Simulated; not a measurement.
# Gd4Rb2Cu2S8, PBE: a self-consistent calculation at fixed positions

Program: an electronic-structure code (development build), plane waves with its own PAW datasets. The cell matches entry 2204096 of the Crystallography Open Database, at 1.039 times its volume per atom.

## Input

Lengths are in Å, energies in eV and positions fractional. Keys for the starting density, mixing and convergence are left out.

```yaml
crystal:
  lattice:
    - [4.05473, 0.0, 0.0]
    - [2.027365, -6.943332, 0.0]
    - [0.0, 0.0, -13.993123]
  atoms:
    - { symbol: Gd, position: [0.36584, 0.26832, 0.93801] }
    - { symbol: Gd, position: [0.63416, 0.73168, 0.43801] }
    - { symbol: Gd, position: [0.63416, 0.73168, 0.06199] }
    - { symbol: Gd, position: [0.36584, 0.26832, 0.56199] }
    - { symbol: Rb, position: [0.10763, 0.78474, 0.75] }
    - { symbol: Rb, position: [0.89237, 0.21526, 0.25] }
    - { symbol: Cu, position: [0.83481, 0.33038, 0.75] }
    - { symbol: Cu, position: [0.16519, 0.66962, 0.25] }
    - { symbol: S, position: [0.42618, 0.14764, 0.75] }
    - { symbol: S, position: [0.57382, 0.85236, 0.25] }
    - { symbol: S, position: [0.26137, 0.47726, 0.39046] }
    - { symbol: S, position: [0.73863, 0.52274, 0.89046] }
    - { symbol: S, position: [0.73863, 0.52274, 0.60954] }
    - { symbol: S, position: [0.26137, 0.47726, 0.10954] }
    - { symbol: S, position: [0.0, 0.0, 0.0] }
    - { symbol: S, position: [0.0, 0.0, 0.5] }
kpoints:
  mp_grid: { grid: [5, 3, 2], shift: [0.5, 0.0, 0.0] }
magnetization:
  spin_polarized: false
scf:
  occupations: { method: fermi_dirac }
  lower_state_search: "off"
hamiltonian:
  pseudopotentials: { kind: paw }
  xc: pbe
basis:
  ecutwfc: 420
```

## Result

- Free energy: -64327.7981 eV per cell, -4020.4874 eV per atom (its zero depends on the PAW datasets)
- Energy extrapolated to zero smearing: -64326.1191 eV per cell
- Valence electrons: 176
- k-points at the start of the run: 16
- Spin: not polarised

Electrons near each atom are the smooth valence density's integral over a sphere (radii in Å: Gd 1.40, Rb 1.40, Cu 1.40, S 1.32). The spheres may overlap, only waves up to 11 Å⁻¹ are summed, and the values aren't ionic charges.

| Atom | Electrons |
|---|---|
| Gd 1 | 15.79 |
| Gd 2 | 15.79 |
| Gd 3 | 15.79 |
| Gd 4 | 15.79 |
| Rb 5 | 7.49 |
| Rb 6 | 7.49 |
| Cu 7 | 18.59 |
| Cu 8 | 18.59 |
| S 9 | 5.39 |
| S 10 | 5.39 |
| S 11 | 5.39 |
| S 12 | 5.39 |
| S 13 | 5.39 |
| S 14 | 5.39 |
| S 15 | 5.31 |
| S 16 | 5.31 |

Long-wave Fourier components of the smooth valence density, as its integral over the cell times exp(-iG·r), in electrons:

| h k l | d, Å | Re | Im |
|---|---|---|---|
| 0 0 2 | 6.997 | -1.70 | 0.00 |
| 0 1 0 | 6.943 | -25.3 | 0.00 |
| 0 1 1 | 6.220 | 46.3 | 0.00 |
| 0 1 -1 | 6.220 | -46.3 | 0.00 |
| 0 1 2 | 4.928 | 9.15 | 0.00 |
| 0 1 -2 | 4.928 | 9.15 | 0.00 |
| 1 0 0 | 3.892 | -8.86 | 0.00 |
| 1 1 0 | 3.892 | -8.86 | 0.00 |
| 0 1 3 | 3.872 | 20.8 | 0.00 |
| 0 1 -3 | 3.872 | -20.8 | 0.00 |
| 1 0 1 | 3.750 | -12.5 | 0.00 |
| 1 0 -1 | 3.750 | 12.5 | 0.00 |
| 1 1 1 | 3.750 | 12.5 | 0.00 |
| 1 1 -1 | 3.750 | -12.5 | 0.00 |

This state isn't known to be the ground state.
